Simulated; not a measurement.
# Zn5V4, a composed functional: a self-consistent calculation at fixed positions

Program: an electronic-structure code (development build), plane waves with its own PAW datasets. The cell is strained, with displaced atoms. It was generated, and needn't be a real material.

## Input

Lengths are in Å, energies in eV and positions fractional. Keys for the starting density, mixing and convergence are left out.

```yaml
crystal:
  lattice:
    - [-0.017809, -0.016657, 3.218069]
    - [4.4815, -4.73847, 1.607443]
    - [4.201472, 4.440634, -1.656661]
  atoms:
    - { symbol: Zn, position: [0.336862, 0.007281, 0.647807] }
    - { symbol: Zn, position: [0.336314, 0.327837, 0.978249] }
    - { symbol: Zn, position: [0.701403, 0.996905, 0.361889] }
    - { symbol: Zn, position: [0.709056, 0.644845, 0.002819] }
    - { symbol: V, position: [0.01227, 0.349471, 0.349002] }
    - { symbol: V, position: [0.325882, 0.65014, 0.350066] }
    - { symbol: V, position: [0.995901, 0.656754, 0.662805] }
    - { symbol: V, position: [0.682601, 0.356799, 0.674524] }
    - { symbol: Zn, position: [0.977484, 0.007801, 0.009367] }
kpoints:
  mp_grid: { grid: [6, 3, 3], shift: [0.5, 0.0, 0.5] }
magnetization:
  spin_polarized: false
scf:
  occupations: { method: fermi_dirac }
  lower_state_search: "off"
hamiltonian:
  pseudopotentials: { kind: paw }
  xc: { exchange: { rpw86: 0.58, slater: 0.42 }, correlation: pbe }
basis:
  ecutwfc: 420
```

## Result

- Free energy: -28030.8150 eV per cell, -3114.5350 eV per atom (its zero depends on the PAW datasets)
- Energy extrapolated to zero smearing: -28030.7111 eV per cell
- Valence electrons: 112
- k-points at the start of the run: 27
- Spin: not polarised

Electrons near each atom are the smooth valence density's integral over a sphere (radii in Å: Zn 1.40, V 1.40). The spheres may overlap, only waves up to 11 Å⁻¹ are summed, and the values aren't ionic charges.

| Atom | Electrons |
|---|---|
| Zn 1 | 11.56 |
| Zn 2 | 11.61 |
| Zn 3 | 11.54 |
| Zn 4 | 11.54 |
| V 5 | 12.29 |
| V 6 | 12.38 |
| V 7 | 12.41 |
| V 8 | 12.48 |
| Zn 9 | 11.30 |

Long-wave Fourier components of the smooth valence density, as the integral over the cell of the density times exp(-iG·r), in electrons:

| h k l | d, Å | Re | Im |
|---|---|---|---|
| 0 1 0 | 6.513 | -6.46 | -1.28 |
| 0 0 1 | 6.092 | -5.88 | 2.47 |
| 0 1 -1 | 4.573 | -1.75 | -0.49 |
| 0 1 1 | 4.334 | 1.47 | -3.54 |
| 0 2 0 | 3.256 | 8.46 | -2.11 |
| 0 0 2 | 3.046 | 7.44 | 2.88 |
| 1 1 -1 | 3.046 | -1.95 | 2.54 |
| 1 0 -1 | 3.028 | 1.09 | 4.70 |
| 1 0 0 | 3.025 | 4.32 | 2.76 |
| 1 1 0 | 3.005 | -2.37 | 2.00 |
| 0 2 -1 | 2.938 | -2.38 | -0.44 |
| 0 1 -2 | 2.818 | 1.13 | 2.39 |
| 0 2 1 | 2.810 | -4.17 | -2.39 |
| 0 1 2 | 2.704 | 5.74 | -2.54 |

This state isn't known to be the ground state.
